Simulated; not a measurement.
# Cs4Si2AsP3, BLYP: a self-consistent calculation at fixed positions

Program: an electronic-structure code (development build), plane waves with its own PAW datasets. The cell is a crystal's, with a point defect. It was generated, and needn't be a real material.

## Input

Lengths are in Å, energies in eV and positions fractional. Keys for the starting density, mixing and convergence are left out.

```yaml
crystal:
  lattice:
    - [0.061152, 0.026603, 6.405358]
    - [7.325177, -3.935953, 3.256373]
    - [7.097809, 3.621275, -3.116945]
  atoms:
    - { symbol: Cs, position: [0.351557, 0.007304, 0.701291] }
    - { symbol: Cs, position: [0.654616, 0.998703, 0.289982] }
    - { symbol: Cs, position: [0.104374, 0.738261, 0.990241] }
    - { symbol: Cs, position: [0.829802, 0.308725, 0.018436] }
    - { symbol: Si, position: [0.263803, 0.493113, 0.461993] }
    - { symbol: Si, position: [0.792476, 0.50212, 0.513578] }
    - { symbol: As, position: [0.317598, 0.716959, 0.401795] }
    - { symbol: P, position: [0.638586, 0.262959, 0.538593] }
    - { symbol: P, position: [0.161681, 0.461178, 0.713248] }
    - { symbol: P, position: [0.869521, 0.575226, 0.286416] }
kpoints:
  mp_grid: { grid: [4, 3, 3], shift: [0.0, 0.5, 0.0] }
magnetization:
  spin_polarized: false
scf:
  occupations: { method: fermi_dirac, width: 0.0428 }
  lower_state_search: "off"
hamiltonian:
  pseudopotentials: { kind: paw }
  xc: blyp
basis:
  ecutwfc: 420
```

## Result

- Free energy: -31184.6658 eV per cell, -3118.4666 eV per atom (its zero depends on the PAW datasets)
- Energy extrapolated to zero smearing: -31184.6658 eV per cell
- Valence electrons: 74
- k-points at the start of the run: 19
- Spin: not polarised

Electrons near each atom are the smooth valence density's integral over a sphere (radii in Å: Cs 1.40, Si 1.40, As 1.40, P 1.39). The spheres may overlap, only waves up to 11 Å⁻¹ are summed, and the values aren't ionic charges.

| Atom | Electrons |
|---|---|
| Cs 1 | 6.69 |
| Cs 2 | 6.69 |
| Cs 3 | 6.72 |
| Cs 4 | 6.68 |
| Si 5 | 4.24 |
| Si 6 | 3.67 |
| As 7 | 14.43 |
| P 8 | 4.55 |
| P 9 | 4.62 |
| P 10 | 4.94 |

Long-wave Fourier components of the smooth valence density, as its integral over the cell times exp(-iG·r), in electrons:

| h k l | d, Å | Re | Im |
|---|---|---|---|
| 0 1 1 | 7.205 | 14.9 | -4.60 |
| 0 1 0 | 6.832 | -6.49 | 10.3 |
| 0 0 1 | 6.589 | -13.3 | -7.89 |
| 1 1 0 | 5.895 | 9.11 | 1.85 |
| 1 0 -1 | 5.811 | 7.21 | 7.07 |
| 1 0 0 | 4.913 | -2.19 | -7.77 |
| 1 1 -1 | 4.870 | -5.46 | 6.87 |
| 0 2 1 | 4.140 | -9.59 | 12.5 |
| 1 2 0 | 4.118 | -6.53 | 8.59 |
| 1 -1 -1 | 4.085 | -2.96 | -11.7 |
| 1 1 1 | 4.034 | -1.16 | -5.38 |
| 0 1 2 | 3.979 | -24.2 | -1.51 |
| 1 0 -2 | 3.957 | -3.65 | 3.04 |
| 1 2 1 | 3.879 | 4.45 | -6.12 |

This state isn't known to be the ground state.
